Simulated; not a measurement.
# Ba2PrOsTe6, r2SCAN: a self-consistent calculation at fixed positions

Program: an electronic-structure code (development build), plane waves with its own PAW datasets. The cell is a known structure type with other elements put in, at an estimated volume. It was generated, and needn't be a real material.

## Input

Lengths are in Å, energies in eV and positions fractional. Keys for the starting density, mixing and convergence are left out.

```yaml
crystal:
  lattice:
    - [0.0, 5.283552, 5.283552]
    - [5.283552, 0.0, 5.283552]
    - [5.283552, 5.283552, 0.0]
  atoms:
    - { symbol: Ba, position: [0.25, 0.25, 0.25] }
    - { symbol: Ba, position: [0.75, 0.75, 0.75] }
    - { symbol: Pr, position: [0.5, 0.5, 0.5] }
    - { symbol: Os, position: [0.0, 0.0, 0.0] }
    - { symbol: Te, position: [0.767, 0.233, 0.233] }
    - { symbol: Te, position: [0.233, 0.767, 0.233] }
    - { symbol: Te, position: [0.233, 0.767, 0.767] }
    - { symbol: Te, position: [0.767, 0.233, 0.767] }
    - { symbol: Te, position: [0.233, 0.233, 0.767] }
    - { symbol: Te, position: [0.767, 0.767, 0.233] }
kpoints:
  mp_grid: { grid: [3, 3, 3], shift: [0.0, 0.0, 0.0] }
magnetization:
  spin_polarized: false
scf:
  occupations: { method: fermi_dirac, width: 0.0336 }
  lower_state_search: standard
hamiltonian:
  pseudopotentials: { kind: paw }
  xc: r2scan
basis:
  ecutwfc: 500
```

## Result

- Free energy: -72250.6267 eV per cell, -7225.0627 eV per atom (its zero depends on the PAW datasets)
- Energy extrapolated to zero smearing: -72250.6100 eV per cell
- Valence electrons: 145
- k-points at the start of the run: 4
- Spin: not polarised

Electrons near each atom are the smooth valence density's integral over a sphere (radii in Å: Ba 1.40, Pr 1.40, Os 1.40, Te 1.40). The spheres may overlap, only waves up to 11 Å⁻¹ are summed, and the values aren't ionic charges.

| Atom | Electrons |
|---|---|
| Ba 1 | 7.31 |
| Ba 2 | 7.31 |
| Pr 3 | 10.70 |
| Os 4 | 15.66 |
| Te 5 | 14.38 |
| Te 6 | 14.38 |
| Te 7 | 14.38 |
| Te 8 | 14.38 |
| Te 9 | 14.38 |
| Te 10 | 14.38 |

Long-wave Fourier components of the smooth valence density, as its integral over the cell times exp(-iG·r), in electrons:

| h k l | d, Å | Re | Im |
|---|---|---|---|
| 0 0 1 | 6.101 | 12.3 | 0.00 |
| 0 1 0 | 6.101 | 12.3 | 0.00 |
| 1 0 0 | 6.101 | 12.3 | 0.00 |
| 1 1 1 | 6.101 | 12.3 | 0.00 |
| 0 1 1 | 5.284 | 36.5 | 0.00 |
| 1 0 1 | 5.284 | 36.5 | 0.00 |
| 1 1 0 | 5.284 | 36.5 | 0.00 |
| 0 1 -1 | 3.736 | 6.37 | 0.00 |
| 1 0 -1 | 3.736 | 6.37 | 0.00 |
| 1 1 2 | 3.736 | 6.37 | 0.00 |
| 1 2 1 | 3.736 | 6.37 | 0.00 |
| 1 -1 0 | 3.736 | 6.37 | 0.00 |
| 2 1 1 | 3.736 | 6.37 | 0.00 |
| 0 1 2 | 3.186 | 1.82 | 0.00 |

This state isn't known to be the ground state.
